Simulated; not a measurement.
# Na2Au2O4, PBEsol: a self-consistent calculation at fixed positions

Program: an electronic-structure code (development build), plane waves with its own PAW datasets. The cell is disordered. It was generated, and needn't be a real material.

## Input

Lengths are in Å, energies in eV and positions fractional. Keys for the starting density, mixing and convergence are left out.

```yaml
crystal:
  lattice:
    - [4.722714, -1.07459, -0.32547]
    - [-0.470761, 5.105432, 0.092242]
    - [-0.527729, 0.120315, 5.842363]
  atoms:
    - { symbol: Na, position: [0.721606, 0.605547, 0.737534] }
    - { symbol: Na, position: [0.110333, 0.886258, 0.210774] }
    - { symbol: Au, position: [0.737792, 0.159289, 0.421231] }
    - { symbol: Au, position: [0.224312, 0.105776, 0.732933] }
    - { symbol: O, position: [0.614513, 0.560147, 0.293705] }
    - { symbol: O, position: [0.21966, 0.464135, 0.047752] }
    - { symbol: O, position: [0.218824, 0.671458, 0.605546] }
    - { symbol: O, position: [0.828391, 0.216694, 0.013508] }
kpoints:
  mp_grid: { grid: [4, 4, 3], shift: [0.5, 0.0, 0.0] }
magnetization:
  spin_polarized: false
scf:
  occupations: { method: gaussian, width: 0.0215 }
  lower_state_search: "off"
hamiltonian:
  pseudopotentials: { kind: paw }
  xc: pbesol
basis:
  ecutwfc: 420
```

## Result

- Free energy: -31196.0915 eV per cell, -3899.5114 eV per atom (its zero depends on the PAW datasets)
- Energy extrapolated to zero smearing: -31196.0906 eV per cell
- Valence electrons: 80
- k-points at the start of the run: 24
- Spin: not polarised

Electrons near each atom are the smooth valence density's integral over a sphere (radii in Å: Na 1.40, Au 1.40, O 0.95). The spheres may overlap, only waves up to 11 Å⁻¹ are summed, and the values aren't ionic charges.

| Atom | Electrons |
|---|---|
| Na 1 | 8.27 |
| Na 2 | 8.24 |
| Au 3 | 17.53 |
| Au 4 | 17.54 |
| O 5 | 5.25 |
| O 6 | 5.17 |
| O 7 | 5.28 |
| O 8 | 5.25 |

Long-wave Fourier components of the smooth valence density, as its integral over the cell times exp(-iG·r), in electrons:

| h k l | d, Å | Re | Im |
|---|---|---|---|
| 0 0 1 | 5.793 | -10.1 | 4.74 |
| 0 1 0 | 4.874 | 8.70 | -12.5 |
| 1 0 0 | 4.560 | 6.30 | 0.59 |
| 1 -1 0 | 4.000 | 0.83 | -6.97 |
| 1 0 -1 | 3.881 | -8.21 | -9.52 |
| 0 1 -1 | 3.735 | -7.74 | 1.52 |
| 0 1 1 | 3.724 | -4.85 | 2.66 |
| 1 -1 -1 | 3.514 | -1.06 | -11.3 |
| 1 0 1 | 3.345 | 17.5 | -9.24 |
| 1 -1 1 | 3.107 | 15.4 | 12.2 |
| 1 1 0 | 2.913 | 14.9 | -7.15 |
| 0 0 2 | 2.897 | -12.0 | -2.08 |
| 1 1 -1 | 2.712 | -19.7 | 15.0 |
| 1 0 -2 | 2.633 | 18.1 | 16.2 |

This state isn't known to be the ground state.
